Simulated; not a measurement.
# Bi4Ce2Pd2, a composed functional: a self-consistent calculation at fixed positions

Program: an electronic-structure code (development build), plane waves with its own PAW datasets. The cell is a known structure type with other elements put in, then strained and with its atoms displaced. It was generated, and needn't be a real material.

## Input

Lengths are in Å, energies in eV and positions fractional. Keys for the starting density, mixing and convergence are left out.

```yaml
crystal:
  lattice:
    - [4.571587, 0.028984, -0.046639]
    - [2.249478, -5.737377, -0.017457]
    - [0.077845, 0.007809, -7.648367]
  atoms:
    - { symbol: Bi, position: [0.127632, 0.730221, 0.958991] }
    - { symbol: Bi, position: [0.861658, 0.270258, 0.449524] }
    - { symbol: Bi, position: [0.8929, 0.270482, 0.029759] }
    - { symbol: Bi, position: [0.121022, 0.739912, 0.542493] }
    - { symbol: Ce, position: [0.441673, 0.144426, 0.736819] }
    - { symbol: Ce, position: [0.57884, 0.839518, 0.252298] }
    - { symbol: Pd, position: [0.681647, 0.584503, 0.758044] }
    - { symbol: Pd, position: [0.31128, 0.423276, 0.26416] }
kpoints:
  mp_grid: { grid: [4, 3, 3], shift: [0.0, 0.5, 0.5] }
magnetization:
  spin_polarized: false
scf:
  occupations: { method: fermi_dirac }
  lower_state_search: "off"
hamiltonian:
  pseudopotentials: { kind: paw }
  xc: { exchange: { b88: 0.68, rpw86: 0.32 }, correlation: lda }
basis:
  ecutwfc: 420
```

## Result

- Free energy: -77668.1959 eV per cell, -9708.5245 eV per atom (its zero depends on the PAW datasets)
- Energy extrapolated to zero smearing: -77667.8922 eV per cell
- Valence electrons: 120
- k-points at the start of the run: 19
- Spin: not polarised

Electrons near each atom are the smooth valence density's integral over a sphere (radii in Å: Bi 1.40, Ce 1.40, Pd 1.40). The spheres may overlap, only waves up to 11 Å⁻¹ are summed, and the values aren't ionic charges.

| Atom | Electrons |
|---|---|
| Bi 1 | 13.03 |
| Bi 2 | 13.04 |
| Bi 3 | 13.02 |
| Bi 4 | 13.04 |
| Ce 5 | 9.39 |
| Ce 6 | 9.39 |
| Pd 7 | 17.38 |
| Pd 8 | 17.38 |

Long-wave Fourier components of the smooth valence density, as its integral over the cell times exp(-iG·r), in electrons:

| h k l | d, Å | Re | Im |
|---|---|---|---|
| 0 0 1 | 7.647 | -1.16 | 0.29 |
| 0 1 0 | 5.752 | -23.0 | 1.28 |
| 0 1 -1 | 4.601 | 12.4 | -0.12 |
| 0 1 1 | 4.593 | -13.7 | 2.12 |
| 1 0 0 | 4.266 | 5.91 | 0.38 |
| 1 1 0 | 4.229 | 11.0 | -0.32 |
| 0 0 2 | 3.824 | -5.59 | 5.03 |
| 1 0 1 | 3.757 | -10.7 | -0.20 |
| 1 1 1 | 3.730 | 12.2 | -3.08 |
| 1 0 -1 | 3.695 | 14.7 | 1.15 |
| 1 1 -1 | 3.673 | -13.8 | -3.55 |
| 0 1 -2 | 3.187 | 10.7 | 2.98 |
| 0 1 2 | 3.182 | 14.0 | -4.85 |
| 1 -1 0 | 2.956 | -7.42 | 0.72 |

This state isn't known to be the ground state.
